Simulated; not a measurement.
# O4Gd2Na2, PBE: a self-consistent calculation at fixed positions

Program: an electronic-structure code (development build), plane waves with its own PAW datasets. The cell is strained, with displaced atoms. It was generated, and needn't be a real material.

## Input

Lengths are in Å, energies in eV and positions fractional. Keys for the starting density, mixing and convergence are left out.

```yaml
crystal:
  lattice:
    - [-0.007065, 4.636359, 0.014381]
    - [4.773065, -0.007065, 0.048965]
    - [2.327744, 2.298418, -5.324609]
  atoms:
    - { symbol: O, position: [0.219799, 0.21272, 0.560901] }
    - { symbol: O, position: [0.966249, 0.467507, 0.065991] }
    - { symbol: O, position: [0.516821, 0.036973, 0.935261] }
    - { symbol: O, position: [0.777332, 0.775348, 0.437342] }
    - { symbol: Gd, position: [0.014751, 0.00662, 0.995284] }
    - { symbol: Gd, position: [0.742383, 0.262191, 0.502975] }
    - { symbol: Na, position: [0.504273, 0.498411, 0.004682] }
    - { symbol: Na, position: [0.24909, 0.755283, 0.498339] }
kpoints:
  mp_grid: { grid: [4, 4, 4], shift: [0.0, 0.5, 0.0] }
magnetization:
  spin_polarized: false
scf:
  occupations: { method: fermi_dirac }
  lower_state_search: "off"
hamiltonian:
  pseudopotentials: { kind: paw }
  xc: pbe
basis:
  ecutwfc: 420
```

## Result

- Free energy: -23903.6093 eV per cell, -2987.9512 eV per atom (its zero depends on the PAW datasets)
- Energy extrapolated to zero smearing: -23902.8301 eV per cell
- Valence electrons: 78
- k-points at the start of the run: 32
- Spin: not polarised

Electrons near each atom are the smooth valence density's integral over a sphere (radii in Å: O 0.95, Gd 1.40, Na 1.40). The spheres may overlap, only waves up to 11 Å⁻¹ are summed, and the values aren't ionic charges.

| Atom | Electrons |
|---|---|
| O 1 | 5.64 |
| O 2 | 5.62 |
| O 3 | 5.65 |
| O 4 | 5.62 |
| Gd 5 | 15.93 |
| Gd 6 | 15.93 |
| Na 7 | 8.43 |
| Na 8 | 8.44 |

Long-wave Fourier components of the smooth valence density, as its integral over the cell times exp(-iG·r), in electrons:

| h k l | d, Å | Re | Im |
|---|---|---|---|
| 0 0 1 | 5.355 | -0.11 | 0.28 |
| 0 1 0 | 4.393 | 7.21 | -8.79 |
| 0 1 1 | 4.326 | 9.03 | 7.93 |
| 1 0 0 | 4.264 | 7.00 | 6.47 |
| 1 0 1 | 4.245 | 8.38 | -8.83 |
| 1 -1 0 | 3.330 | 0.11 | -3.47 |
| 1 1 1 | 3.320 | -0.05 | -0.68 |
| 0 1 -1 | 2.887 | -1.10 | -2.82 |
| 1 1 0 | 2.846 | 16.7 | -2.63 |
| 1 -1 1 | 2.841 | 17.2 | 0.43 |
| 1 0 -1 | 2.837 | -0.91 | 0.02 |
| 0 1 2 | 2.831 | -2.29 | 1.84 |
| 1 0 2 | 2.820 | -1.12 | -1.81 |
| 1 -1 -1 | 2.816 | 16.5 | 0.45 |

This state isn't known to be the ground state.
